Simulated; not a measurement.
# Fe4Zr6, r2SCAN: a self-consistent calculation at fixed positions

Program: an electronic-structure code (development build), plane waves with its own PAW datasets. The cell is a known structure type with other elements put in, at an estimated volume. It was generated, and needn't be a real material.

## Input

Lengths are in Å, energies in eV and positions fractional. Keys for the starting density, mixing and convergence are left out.

```yaml
crystal:
  lattice:
    - [5.960298, 0.0, 0.0]
    - [-2.980149, 5.161771, 0.0]
    - [0.0, -3.441177, 5.414006]
  atoms:
    - { symbol: Fe, position: [0.3551, 0.7102, 0.0653] }
    - { symbol: Fe, position: [0.1449, 0.2898, 0.4347] }
    - { symbol: Fe, position: [0.6449, 0.2898, 0.9347] }
    - { symbol: Fe, position: [0.8551, 0.7102, 0.5653] }
    - { symbol: Zr, position: [0.554, 0.5, 0.75] }
    - { symbol: Zr, position: [0.25, 0.804, 0.75] }
    - { symbol: Zr, position: [0.946, 0.196, 0.75] }
    - { symbol: Zr, position: [0.446, 0.5, 0.25] }
    - { symbol: Zr, position: [0.75, 0.196, 0.25] }
    - { symbol: Zr, position: [0.054, 0.804, 0.25] }
kpoints:
  mp_grid: { grid: [4, 4, 4], shift: [0.0, 0.0, 0.5] }
magnetization:
  spin_polarized: false
scf:
  occupations: { method: fermi_dirac }
  lower_state_search: "off"
hamiltonian:
  pseudopotentials: { kind: paw }
  xc: r2scan
basis:
  ecutwfc: 500
```

## Result

- Free energy: -43106.3583 eV per cell, -4310.6358 eV per atom (its zero depends on the PAW datasets)
- Energy extrapolated to zero smearing: -43106.2040 eV per cell
- Valence electrons: 136
- k-points at the start of the run: 10
- Spin: not polarised

Electrons near each atom are the smooth valence density's integral over a sphere (radii in Å: Fe 1.40, Zr 1.40). The spheres may overlap, only waves up to 11 Å⁻¹ are summed, and the values aren't ionic charges.

| Atom | Electrons |
|---|---|
| Fe 1 | 16.74 |
| Fe 2 | 16.74 |
| Fe 3 | 16.74 |
| Fe 4 | 16.74 |
| Zr 5 | 10.50 |
| Zr 6 | 10.50 |
| Zr 7 | 10.50 |
| Zr 8 | 10.50 |
| Zr 9 | 10.50 |
| Zr 10 | 10.50 |

Long-wave Fourier components of the smooth valence density, as its integral over the cell times exp(-iG·r), in electrons:

| h k l | d, Å | Re | Im |
|---|---|---|---|
| 0 1 0 | 4.356 | -19.1 | 0.00 |
| 1 0 -1 | 4.356 | -19.1 | 0.00 |
| 1 -1 1 | 4.356 | -19.1 | 0.00 |
| 0 1 -2 | 3.191 | -37.8 | 0.00 |
| 1 0 1 | 3.191 | -37.8 | 0.00 |
| 1 -1 -1 | 3.191 | -37.8 | 0.00 |
| 1 1 -1 | 2.980 | 29.2 | 0.00 |
| 1 -2 1 | 2.980 | 29.2 | 0.00 |
| 2 -1 0 | 2.980 | 29.2 | 0.00 |
| 0 0 2 | 2.707 | -1.82 | 0.00 |
| 1 1 0 | 2.611 | 24.9 | 0.00 |
| 1 1 -2 | 2.611 | -24.9 | 0.00 |
| 1 -2 0 | 2.611 | -24.9 | 0.00 |
| 1 -2 2 | 2.611 | 24.9 | 0.00 |

This state isn't known to be the ground state.
